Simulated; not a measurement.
# RuNLi, PBEsol with spin-orbit coupling: a self-consistent calculation at fixed positions

Program: an electronic-structure code (development build), plane waves with its own PAW datasets. The cell is a known structure type with other elements put in, at an estimated volume. It was generated, and needn't be a real material.

## Input

Lengths are in Å, energies in eV and positions fractional. Keys for the starting density, mixing and convergence are left out.

```yaml
crystal:
  lattice:
    - [1.951937, 3.380851, 0.0]
    - [-1.951937, 3.380851, 0.0]
    - [0.0, 0.0, 3.677412]
  atoms:
    - { symbol: Ru, position: [0.6667, 0.6666, 0.0] }
    - { symbol: "N", position: [0.6667, 0.6666, 0.5] }
    - { symbol: Li, position: [0.0, 0.0, 0.5] }
kpoints:
  mp_grid: { grid: [5, 5, 5], shift: [0.0, 0.0, 0.5] }
magnetization:
  noncollinear: true
  spin_orbit: true
scf:
  occupations: { method: cold, width: 0.0166 }
hamiltonian:
  pseudopotentials: { kind: paw_fr }
  xc: pbesol
basis:
  ecutwfc: 420
```

## Result

- Free energy: -6398.3935 eV per cell, -2132.7978 eV per atom (its zero depends on the PAW datasets)
- Energy extrapolated to zero smearing: -6398.3937 eV per cell
- Valence electrons: 24
- k-points at the start of the run: 27
- Spin: spinor wavefunctions, with every site's spin moment under 0.01 μB

Electrons near each atom are the smooth valence density's integral over a sphere (radii in Å: Ru 1.40, N 1.02, Li 1.40). The spheres may overlap, only waves up to 11 Å⁻¹ are summed, and the values aren't ionic charges.

| Atom | Electrons |
|---|---|
| Ru 1 | 15.48 |
| N 2 | 5.01 |
| Li 3 | 2.83 |

Long-wave Fourier components of the smooth valence density, as its integral over the cell times exp(-iG·r), in electrons:

| h k l | d, Å | Re | Im |
|---|---|---|---|
| 0 0 1 | 3.677 | 5.30 | 0.00 |
| 0 1 0 | 3.381 | -5.14 | 12.3 |
| 1 0 0 | 3.381 | -5.13 | 12.3 |
| 1 1 0 | 3.381 | -5.13 | -12.3 |
| 0 1 1 | 2.489 | -4.21 | 4.41 |
| 0 1 -1 | 2.489 | -4.21 | 4.41 |
| 1 0 1 | 2.489 | -4.21 | 4.41 |
| 1 0 -1 | 2.489 | -4.21 | 4.41 |
| 1 1 1 | 2.489 | -4.21 | -4.41 |
| 1 1 -1 | 2.489 | -4.21 | -4.41 |
| 1 -1 0 | 1.952 | 8.96 | 0.00 |
| 1 2 0 | 1.952 | 8.96 | 0.00 |
| 2 1 0 | 1.952 | 8.96 | 0.00 |
| 0 0 2 | 1.839 | 8.12 | 0.00 |

A later search on this cell and these settings reached a lower state, so the state above isn't the ground state.
